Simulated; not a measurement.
# O3IrSr, a composed functional: a self-consistent calculation at fixed positions

Program: an electronic-structure code (development build), plane waves with its own PAW datasets. The cell is a known structure type with other elements put in, at an estimated volume. It was generated, and needn't be a real material.

## Input

Lengths are in Å, energies in eV and positions fractional. Keys for the starting density, mixing and convergence are left out.

```yaml
crystal:
  lattice:
    - [3.831775, 0.0, 0.0]
    - [0.0, 3.831775, 0.0]
    - [0.0, 0.0, 3.831775]
  atoms:
    - { symbol: O, position: [0.5, 0.5, 0.0] }
    - { symbol: O, position: [0.0, 0.5, 0.5] }
    - { symbol: O, position: [0.5, 0.0, 0.5] }
    - { symbol: Ir, position: [0.5, 0.5, 0.5] }
    - { symbol: Sr, position: [0.0, 0.0, 0.0] }
kpoints:
  mp_grid: { grid: [5, 5, 5], shift: [0.0, 0.0, 0.0] }
magnetization:
  spin_polarized: false
scf:
  occupations: { method: cold, width: 0.1987 }
  lower_state_search: "off"
hamiltonian:
  pseudopotentials: { kind: paw }
  xc:
    exchange: { pbe: { weight: 1.0, kappa: 1.119, mu: 0.1783 } }
    correlation: { pbe: { weight: 1.0, beta: 0.0617 } }
basis:
  ecutwfc: 420
```

## Result

- Free energy: -17098.3140 eV per cell, -3419.6628 eV per atom (its zero depends on the PAW datasets)
- Energy extrapolated to zero smearing: -17098.3262 eV per cell
- Valence electrons: 45
- k-points at the start of the run: 10
- Spin: not polarised

Electrons near each atom are the smooth valence density's integral over a sphere (radii in Å: O 0.95, Ir 1.40, Sr 1.40). The spheres may overlap, only waves up to 11 Å⁻¹ are summed, and the values aren't ionic charges.

| Atom | Electrons |
|---|---|
| O 1 | 5.86 |
| O 2 | 5.86 |
| O 3 | 5.86 |
| Ir 4 | 17.16 |
| Sr 5 | 8.11 |

Long-wave Fourier components of the smooth valence density, as the integral over the cell of the density times exp(-iG·r), in electrons:

| h k l | d, Å | Re | Im |
|---|---|---|---|
| 0 0 1 | 3.832 | -10.9 | 0.00 |
| 0 1 0 | 3.832 | -10.9 | 0.00 |
| 1 0 0 | 3.832 | -10.9 | 0.00 |
| 0 1 1 | 2.709 | 8.66 | 0.00 |
| 0 1 -1 | 2.709 | 8.66 | 0.00 |
| 1 0 1 | 2.709 | 8.66 | 0.00 |
| 1 0 -1 | 2.709 | 8.66 | 0.00 |
| 1 1 0 | 2.709 | 8.66 | 0.00 |
| 1 -1 0 | 2.709 | 8.66 | 0.00 |
| 1 1 1 | 2.212 | 6.45 | 0.00 |
| 1 1 -1 | 2.212 | 6.45 | 0.00 |
| 1 -1 1 | 2.212 | 6.45 | 0.00 |
| 1 -1 -1 | 2.212 | 6.45 | 0.00 |
| 0 0 2 | 1.916 | 15.8 | 0.00 |

This state isn't known to be the ground state.
